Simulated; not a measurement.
# S4Sm2, LDA +U: a self-consistent calculation at fixed positions

Program: an electronic-structure code (development build), plane waves with its own PAW datasets. The cell is a known structure type with other elements put in, at an estimated volume. It was generated, and needn't be a real material.

## Input

Lengths are in Å, energies in eV and positions fractional. Keys for the starting density, mixing and convergence are left out.

```yaml
crystal:
  lattice:
    - [4.0115, 0.0, 0.0]
    - [0.0, 4.0115, 0.0]
    - [0.0, 0.0, 8.184441]
  atoms:
    - { symbol: S, position: [0.0, 0.0, 0.0] }
    - { symbol: S, position: [0.5, 0.5, 0.0] }
    - { symbol: S, position: [0.5, 0.0, 0.63] }
    - { symbol: S, position: [0.0, 0.5, 0.37] }
    - { symbol: Sm, position: [0.5, 0.0, 0.27], spin: 5.0 }
    - { symbol: Sm, position: [0.0, 0.5, 0.73], spin: 5.0 }
kpoints:
  mp_grid: { grid: [5, 5, 3], shift: [0.0, 0.0, 0.0] }
magnetization:
  spin_polarized: true
scf:
  occupations: { method: fermi_dirac, width: 0.1428 }
hamiltonian:
  pseudopotentials: { kind: paw }
  xc: lda
  hubbard:
    projectors: all-electron-ortho-atomic
    sites: [{ species: Sm, l: f, u_eff: 5.0 }]
    double_counting: amf
basis:
  ecutwfc: 420
```

## Result

- Free energy: -19592.0385 eV per cell, -3265.3397 eV per atom (its zero depends on the PAW datasets)
- Energy extrapolated to zero smearing: -19591.9629 eV per cell
- Valence electrons: 56
- k-points at the start of the run: 38 (the crystal's symmetry wasn't imposed)
- Spin: collinear
- Total spin moment of the cell: about 1.9 μB

Electrons near each atom are the smooth valence density's integral over a sphere (radii in Å: S 1.32, Sm 1.40). The spheres may overlap, only waves up to 11 Å⁻¹ are summed, and the values aren't ionic charges. The spin moments are the program's own, from other spheres that don't overlap.

| Atom | Electrons | Spin moment, μB |
|---|---|---|
| S 1 | 5.13 | 0.00 |
| S 2 | 5.13 | 0.00 |
| S 3 | 5.29 | 0.01 |
| S 4 | 5.29 | 0.01 |
| Sm 5 | 13.54 | 0.92 |
| Sm 6 | 13.54 | 0.92 |

Long-wave Fourier components of the smooth valence density, as the integral over the cell of the density times exp(-iG·r), in electrons:

| h k l | d, Å | Re | Im |
|---|---|---|---|
| 0 0 1 | 8.184 | -0.30 | 0.00 |
| 0 0 2 | 4.092 | -14.1 | 0.00 |
| 0 1 1 | 3.602 | 0.00 | -14.8 |
| 0 1 -1 | 3.602 | 0.00 | 14.8 |
| 1 0 1 | 3.602 | 0.00 | 14.8 |
| 1 0 -1 | 3.602 | 0.00 | -14.8 |
| 0 1 2 | 2.865 | -0.01 | -0.82 |
| 0 1 -2 | 2.865 | 0.01 | 0.82 |
| 1 0 2 | 2.865 | 0.00 | 0.82 |
| 1 0 -2 | 2.865 | 0.00 | -0.82 |
| 1 1 0 | 2.837 | -16.3 | 0.00 |
| 1 -1 0 | 2.837 | -16.3 | 0.00 |
| 0 0 3 | 2.728 | 13.1 | 0.00 |
| 1 1 1 | 2.680 | 8.95 | 0.00 |

This state isn't known to be the ground state. An open f shell has many self-consistent states, and a run often ends in a higher one.
